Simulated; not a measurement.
# C2H5, a composed functional: a self-consistent calculation at fixed positions

Program: an electronic-structure code (development build), plane waves with its own PAW datasets. The system is an isolated atom, molecule or cluster in a periodic box.

## Input

Lengths are in Å, energies in eV and positions fractional. Keys for the starting density, mixing and convergence are left out.

```yaml
crystal:
  lattice:
    - [10.537334, 0.0, 0.0]
    - [0.0, 10.821869, 0.0]
    - [0.0, 0.0, 10.098576]
  atoms:
    - { symbol: C, position: [0.508465256, 0.552045801, 0.507662727] }
    - { symbol: C, position: [0.442396162, 0.429615376, 0.563311408], spin: 1.0 }
    - { symbol: H, position: [0.605349781, 0.552980544, 0.528012244] }
    - { symbol: H, position: [0.492578465, 0.554241358, 0.404287543] }
    - { symbol: H, position: [0.453933075, 0.627676774, 0.552878612] }
    - { symbol: H, position: [0.517969499, 0.372323226, 0.595712457] }
    - { symbol: H, position: [0.394650219, 0.386896288, 0.484295926] }
kpoints:
  mp_grid: { grid: [1, 1, 1], shift: [0.0, 0.0, 0.0] }
magnetization:
  spin_polarized: true
scf:
  occupations: { method: fermi_dirac }
hamiltonian:
  pseudopotentials: { kind: paw }
  xc: { exchange: pbe, correlation: none }
basis:
  ecutwfc: 420
```

## Result

- Free energy: -565.9034 eV per cell, -80.8433 eV per atom (its zero depends on the PAW datasets)
- Energy extrapolated to zero smearing: -565.9034 eV per cell
- Valence electrons: 13
- k-points at the start of the run: 1
- Spin: collinear
- Total spin moment of the cell: about 1.0 μB

Electrons near each atom are the smooth valence density's integral over a sphere (radii in Å: C 1.06, H 0.66). The spheres may overlap, only waves up to 11 Å⁻¹ are summed, and the values aren't ionic charges. The spin moments are the program's own, from other spheres that don't overlap.

| Atom | Electrons | Spin moment, μB |
|---|---|---|
| C 1 | 4.59 | 0.00 |
| C 2 | 4.18 | 0.17 |
| H 3 | 0.94 | 0.00 |
| H 4 | 0.92 | 0.01 |
| H 5 | 0.86 | 0.02 |
| H 6 | 0.92 | 0.00 |
| H 7 | 0.93 | 0.00 |

Long-wave Fourier components of the smooth valence density, as its integral over the cell times exp(-iG·r), in electrons:

| h k l | d, Å | Re | Im |
|---|---|---|---|
| 0 1 0 | 10.822 | -11.0 | -0.41 |
| 1 0 0 | 10.537 | -11.7 | -1.40 |
| 0 0 1 | 10.099 | -11.7 | 2.09 |
| 1 1 0 | 7.550 | 9.01 | 1.30 |
| 1 -1 0 | 7.550 | 10.9 | 0.83 |
| 0 1 1 | 7.383 | 10.7 | -1.42 |
| 0 1 -1 | 7.383 | 9.10 | 1.88 |
| 1 0 1 | 7.291 | 11.0 | -0.65 |
| 1 0 -1 | 7.291 | 10.2 | 3.09 |
| 1 1 1 | 6.047 | -9.18 | 0.32 |
| 1 1 -1 | 6.047 | -7.03 | -2.31 |
| 1 -1 1 | 6.047 | -9.40 | 0.77 |
| 1 -1 -1 | 6.047 | -10.2 | -2.44 |
| 0 2 0 | 5.411 | 6.24 | 0.33 |

This state isn't known to be the ground state.
